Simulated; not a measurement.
# O2N4H8C2, a composed functional: a self-consistent calculation at fixed positions

Program: an electronic-structure code (development build), plane waves with its own PAW datasets. The cell matches entry 1566501 of the Crystallography Open Database, at 0.973 times its volume per atom.

## Input

Lengths are in Å, energies in eV and positions fractional. Keys for the starting density, mixing and convergence are left out.

```yaml
crystal:
  lattice:
    - [5.52702914, 0.0, 0.0]
    - [0.0, 5.52702914, 0.0]
    - [0.0, 0.0, 4.64318009]
  atoms:
    - { symbol: O, position: [0.0, 0.5, 0.59627] }
    - { symbol: O, position: [0.5, 0.0, 0.40373] }
    - { symbol: "N", position: [0.14488, 0.64488, 0.17856] }
    - { symbol: "N", position: [0.64488, 0.85512, 0.82144] }
    - { symbol: "N", position: [0.85512, 0.35512, 0.17856] }
    - { symbol: "N", position: [0.35512, 0.14488, 0.82144] }
    - { symbol: H, position: [0.2542, 0.7542, 0.2914] }
    - { symbol: H, position: [0.7542, 0.7458, 0.7086] }
    - { symbol: H, position: [0.7458, 0.2458, 0.2914] }
    - { symbol: H, position: [0.2458, 0.2542, 0.7086] }
    - { symbol: H, position: [0.1433, 0.6433, 0.9678] }
    - { symbol: H, position: [0.6433, 0.8567, 0.0322] }
    - { symbol: H, position: [0.8567, 0.3567, 0.9678] }
    - { symbol: H, position: [0.3567, 0.1433, 0.0322] }
    - { symbol: C, position: [0.0, 0.5, 0.32821] }
    - { symbol: C, position: [0.5, 0.0, 0.67179] }
kpoints:
  mp_grid: { grid: [3, 3, 4], shift: [0.5, 0.5, 0.5] }
magnetization:
  spin_polarized: false
scf:
  occupations: { method: cold, width: 0.1726 }
  lower_state_search: "off"
hamiltonian:
  pseudopotentials: { kind: paw }
  xc: { exchange: b88, correlation: lda }
total_charge: -2
basis:
  ecutwfc: 420
```

## Result

- Free energy: -3355.0925 eV per cell, -209.6933 eV per atom (its zero depends on the PAW datasets)
- Energy extrapolated to zero smearing: -3355.0977 eV per cell
- Valence electrons: 50
- k-points at the start of the run: 6
- Spin: not polarised

Electrons near each atom are the smooth valence density's integral over a sphere (radii in Å: O 0.95, N 1.02, H 0.66, C 1.06). The spheres may overlap, only waves up to 11 Å⁻¹ are summed, and the values aren't ionic charges.

| Atom | Electrons |
|---|---|
| O 1 | 6.07 |
| O 2 | 6.07 |
| N 3 | 5.79 |
| N 4 | 5.79 |
| N 5 | 5.79 |
| N 6 | 5.79 |
| H 7 | 1.00 |
| H 8 | 1.00 |
| H 9 | 1.00 |
| H 10 | 1.00 |
| H 11 | 1.04 |
| H 12 | 1.04 |
| H 13 | 1.04 |
| H 14 | 1.04 |
| C 15 | 5.90 |
| C 16 | 5.90 |

Long-wave Fourier components of the smooth valence density, as its integral over the cell times exp(-iG·r), in electrons:

| h k l | d, Å | Re | Im |
|---|---|---|---|
| 0 0 1 | 4.643 | -2.02 | 0.00 |
| 1 1 0 | 3.908 | -22.5 | 0.00 |
| 1 -1 0 | 3.908 | -22.5 | 0.00 |
| 0 1 1 | 3.555 | 0.00 | 7.02 |
| 0 1 -1 | 3.555 | 0.00 | -7.02 |
| 1 0 1 | 3.555 | 0.00 | -7.02 |
| 1 0 -1 | 3.555 | 0.00 | 7.02 |
| 1 1 1 | 2.990 | 6.42 | -9.72 |
| 1 1 -1 | 2.990 | 6.42 | 9.72 |
| 1 -1 1 | 2.990 | 6.42 | 9.72 |
| 1 -1 -1 | 2.990 | 6.42 | -9.72 |
| 0 2 0 | 2.764 | 6.79 | 0.00 |
| 2 0 0 | 2.764 | 6.79 | 0.00 |
| 1 2 0 | 2.472 | -10.3 | 0.00 |

This state isn't known to be the ground state.
